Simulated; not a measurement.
# Ni2O5I2Sr3, PBE: a self-consistent calculation at fixed positions

Program: an electronic-structure code (development build), plane waves with its own PAW datasets. The cell is a known structure type with other elements put in, then strained and with its atoms displaced. It was generated, and needn't be a real material.

## Input

Lengths are in Å, energies in eV and positions fractional. Keys for the starting density, mixing and convergence are left out.

```yaml
crystal:
  lattice:
    - [-0.013041, 4.215536, -0.019689]
    - [4.065402, -0.013041, 0.012909]
    - [1.985347, 2.163529, -13.007674]
  atoms:
    - { symbol: Ni, position: [0.924343, 0.914389, 0.154884] }
    - { symbol: Ni, position: [0.071304, 0.075104, 0.840559] }
    - { symbol: O, position: [0.006731, 0.999996, 0.002471] }
    - { symbol: O, position: [0.414924, 0.90801, 0.176984] }
    - { symbol: O, position: [0.905792, 0.412498, 0.17497] }
    - { symbol: O, position: [0.587798, 0.093696, 0.82202] }
    - { symbol: O, position: [0.090308, 0.585007, 0.819804] }
    - { symbol: I, position: [0.793944, 0.80103, 0.407834] }
    - { symbol: I, position: [0.194687, 0.192974, 0.590423] }
    - { symbol: Sr, position: [0.50551, 0.494927, 0.002276] }
    - { symbol: Sr, position: [0.351461, 0.336815, 0.315219] }
    - { symbol: Sr, position: [0.667088, 0.653003, 0.691548] }
kpoints:
  mp_grid: { grid: [4, 5, 2], shift: [0.5, 0.5, 0.0] }
magnetization:
  spin_polarized: false
scf:
  occupations: { method: fermi_dirac }
  lower_state_search: "off"
hamiltonian:
  pseudopotentials: { kind: paw }
  xc: pbe
basis:
  ecutwfc: 420
```

## Result

- Free energy: -40180.5271 eV per cell, -3348.3773 eV per atom (its zero depends on the PAW datasets)
- Energy extrapolated to zero smearing: -40180.4113 eV per cell
- Valence electrons: 130
- k-points at the start of the run: 20
- Spin: not polarised

Electrons near each atom are the smooth valence density's integral over a sphere (radii in Å: Ni 1.38, O 0.95, I 1.40, Sr 1.40). The spheres may overlap, only waves up to 11 Å⁻¹ are summed, and the values aren't ionic charges.

| Atom | Electrons |
|---|---|
| Ni 1 | 17.52 |
| Ni 2 | 17.42 |
| O 3 | 5.51 |
| O 4 | 5.50 |
| O 5 | 5.52 |
| O 6 | 5.51 |
| O 7 | 5.53 |
| I 8 | 15.23 |
| I 9 | 15.22 |
| Sr 10 | 7.89 |
| Sr 11 | 8.06 |
| Sr 12 | 8.07 |

Long-wave Fourier components of the smooth valence density, as its integral over the cell times exp(-iG·r), in electrons:

| h k l | d, Å | Re | Im |
|---|---|---|---|
| 0 0 1 | 13.004 | 10.5 | 0.16 |
| 0 0 2 | 6.502 | -12.7 | -0.44 |
| 0 0 3 | 4.335 | -23.4 | -3.14 |
| 1 0 1 | 4.167 | 24.8 | 1.90 |
| 1 0 0 | 4.155 | 26.7 | 1.24 |
| 0 1 0 | 4.020 | 26.7 | 0.49 |
| 0 1 1 | 4.013 | 24.6 | 0.91 |
| 1 0 2 | 3.805 | -5.16 | -1.97 |
| 1 0 -1 | 3.777 | -4.67 | -1.03 |
| 0 1 -1 | 3.690 | -6.29 | 0.20 |
| 0 1 2 | 3.672 | -3.22 | -0.56 |
| 1 0 3 | 3.290 | -2.66 | -0.46 |
| 1 0 -2 | 3.260 | -1.95 | 0.91 |
| 0 0 4 | 3.251 | -28.2 | -2.20 |

This state isn't known to be the ground state.
